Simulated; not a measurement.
# GaCeCu2, LDA +U with spin-orbit coupling: a self-consistent calculation at fixed positions

Program: an electronic-structure code (development build), plane waves with its own PAW datasets. The cell is a known structure type with other elements put in, at an estimated volume. It was generated, and needn't be a real material.

## Input

Lengths are in Å, energies in eV and positions fractional. Keys for the starting density, mixing and convergence are left out.

```yaml
crystal:
  lattice:
    - [2.110226, 3.655014, 0.0]
    - [-2.110226, 3.655014, 0.0]
    - [0.0, -2.436676, 5.245505]
  atoms:
    - { symbol: Ga, position: [0.5, 0.5, 0.5] }
    - { symbol: Ce, position: [0.0, 0.0, 0.0] }
    - { symbol: Cu, position: [0.1888, 0.1888, 0.5664] }
    - { symbol: Cu, position: [0.8112, 0.8112, 0.4336] }
kpoints:
  mp_grid: { grid: [5, 5, 4], shift: [0.5, 0.5, 0.5] }
magnetization:
  noncollinear: true
  spin_orbit: true
scf:
  occupations: { method: fermi_dirac }
hamiltonian:
  pseudopotentials: { kind: paw_fr }
  xc: lda
  hubbard:
    projectors: all-electron-ortho-atomic
    sites: [{ species: Ce, l: f, u_eff: 3.86 }]
basis:
  ecutwfc: 420
```

## Result

- Free energy: -23221.5325 eV per cell, -5805.3831 eV per atom (its zero depends on the PAW datasets)
- Energy extrapolated to zero smearing: -23221.4312 eV per cell
- Valence electrons: 63
- k-points at the start of the run: 30
- Spin: spinor wavefunctions, with every site's spin moment under 0.01 μB

Electrons near each atom are the smooth valence density's integral over a sphere (radii in Å: Ga 1.40, Ce 1.40, Cu 1.40). The spheres may overlap, only waves up to 11 Å⁻¹ are summed, and the values aren't ionic charges.

| Atom | Electrons |
|---|---|
| Ga 1 | 12.37 |
| Ce 2 | 9.17 |
| Cu 3 | 18.84 |
| Cu 4 | 18.84 |

Eigenvalues of the Hubbard occupation matrices (spin and orbital together):

- Ce 2 4f: 0.00 0.00 0.00 0.00 0.01 0.01 0.01 0.01 0.01 0.01 0.01 0.01 0.50 0.50

Long-wave Fourier components of the smooth valence density, as its integral over the cell times exp(-iG·r), in electrons:

| h k l | d, Å | Re | Im |
|---|---|---|---|
| 0 0 1 | 5.245 | -34.5 | 0.00 |
| 1 1 -1 | 3.560 | 7.62 | 0.00 |
| 0 1 0 | 3.560 | 7.62 | 0.00 |
| 1 0 0 | 3.560 | 7.62 | 0.00 |
| 1 1 0 | 3.315 | -6.94 | 0.00 |
| 0 1 -1 | 3.315 | -6.95 | 0.00 |
| 1 0 -1 | 3.315 | -6.95 | 0.00 |
| 0 1 1 | 2.678 | 13.0 | 0.00 |
| 1 0 1 | 2.678 | 13.0 | 0.00 |
| 1 1 -2 | 2.678 | 13.0 | 0.00 |
| 0 0 2 | 2.623 | 30.1 | 0.00 |
| 1 1 1 | 2.385 | 19.0 | 0.00 |
| 0 1 -2 | 2.385 | 19.1 | 0.00 |
| 1 0 -2 | 2.385 | 19.1 | 0.00 |

A later search on this cell and these settings reached a state 228 meV per atom lower, so the state above isn't the ground state. An open f shell has many self-consistent states, and a run often ends in a higher one.
